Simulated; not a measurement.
# PdGd2MnO5, revPBE: a self-consistent calculation at fixed positions

Program: an electronic-structure code (development build), plane waves with its own PAW datasets. The cell is a known structure type with other elements put in, at an estimated volume. It was generated, and needn't be a real material.

## Input

Lengths are in Å, energies in eV and positions fractional. Keys for the starting density, mixing and convergence are left out.

```yaml
crystal:
  lattice:
    - [0.0, 5.523503, 0.0]
    - [3.553516, 0.0, 0.0]
    - [1.776758, 2.761751, -5.476374]
  atoms:
    - { symbol: Pd, position: [0.0, 0.0, 0.0] }
    - { symbol: Gd, position: [0.7033, 0.2033, 0.5934] }
    - { symbol: Gd, position: [0.2967, 0.7967, 0.4066] }
    - { symbol: Mn, position: [0.5, 0.5, 0.0] }
    - { symbol: O, position: [0.5, 0.0, 0.0] }
    - { symbol: O, position: [0.109, 0.351, 0.298] }
    - { symbol: O, position: [0.593, 0.351, 0.298] }
    - { symbol: O, position: [0.891, 0.649, 0.702] }
    - { symbol: O, position: [0.407, 0.649, 0.702] }
kpoints:
  mp_grid: { grid: [4, 5, 4], shift: [0.0, 0.5, 0.0] }
magnetization:
  spin_polarized: true
  magnetic_field: 121.31
scf:
  occupations: { method: fermi_dirac }
hamiltonian:
  pseudopotentials: { kind: paw }
  xc: revpbe
basis:
  ecutwfc: 420
```

## Result

- Free energy: -32408.9052 eV per cell, -3600.9895 eV per atom (its zero depends on the PAW datasets)
- Energy extrapolated to zero smearing: -32408.8008 eV per cell
- Valence electrons: 99
- k-points at the start of the run: 27
- Spin: collinear
- Total spin moment of the cell: about 10.0 μB

Electrons near each atom are the smooth valence density's integral over a sphere (radii in Å: Pd 1.40, Gd 1.40, Mn 1.40, O 0.95). The spheres may overlap, only waves up to 11 Å⁻¹ are summed, and the values aren't ionic charges. The spin moments are the program's own, from other spheres that don't overlap.

| Atom | Electrons | Spin moment, μB |
|---|---|---|
| Pd 1 | 16.89 | -0.50 |
| Gd 2 | 16.22 | 6.68 |
| Gd 3 | 16.22 | 6.68 |
| Mn 4 | 15.64 | -2.52 |
| O 5 | 5.93 | -0.12 |
| O 6 | 5.72 | -0.03 |
| O 7 | 5.72 | -0.03 |
| O 8 | 5.72 | -0.03 |
| O 9 | 5.72 | -0.03 |

Long-wave Fourier components of the smooth valence density, as its integral over the cell times exp(-iG·r), in electrons:

| h k l | d, Å | Re | Im |
|---|---|---|---|
| 0 0 1 | 5.476 | 2.98 | 0.00 |
| 1 0 0 | 4.932 | -11.8 | 0.00 |
| 1 0 1 | 4.932 | -11.8 | 0.00 |
| 0 1 0 | 3.380 | 1.78 | 0.00 |
| 0 1 1 | 3.380 | 1.78 | 0.00 |
| 1 0 2 | 3.046 | 14.3 | 0.00 |
| 1 0 -1 | 3.046 | 14.3 | 0.00 |
| 1 1 1 | 2.989 | -2.64 | 0.00 |
| 1 -1 0 | 2.989 | -2.64 | 0.00 |
| 2 0 1 | 2.762 | 27.4 | 0.00 |
| 0 0 2 | 2.738 | 18.2 | 0.00 |
| 1 -1 1 | 2.623 | 30.9 | 0.00 |
| 1 -1 -1 | 2.623 | 30.9 | 0.00 |
| 1 1 0 | 2.623 | 30.9 | 0.00 |

This state isn't known to be the ground state.
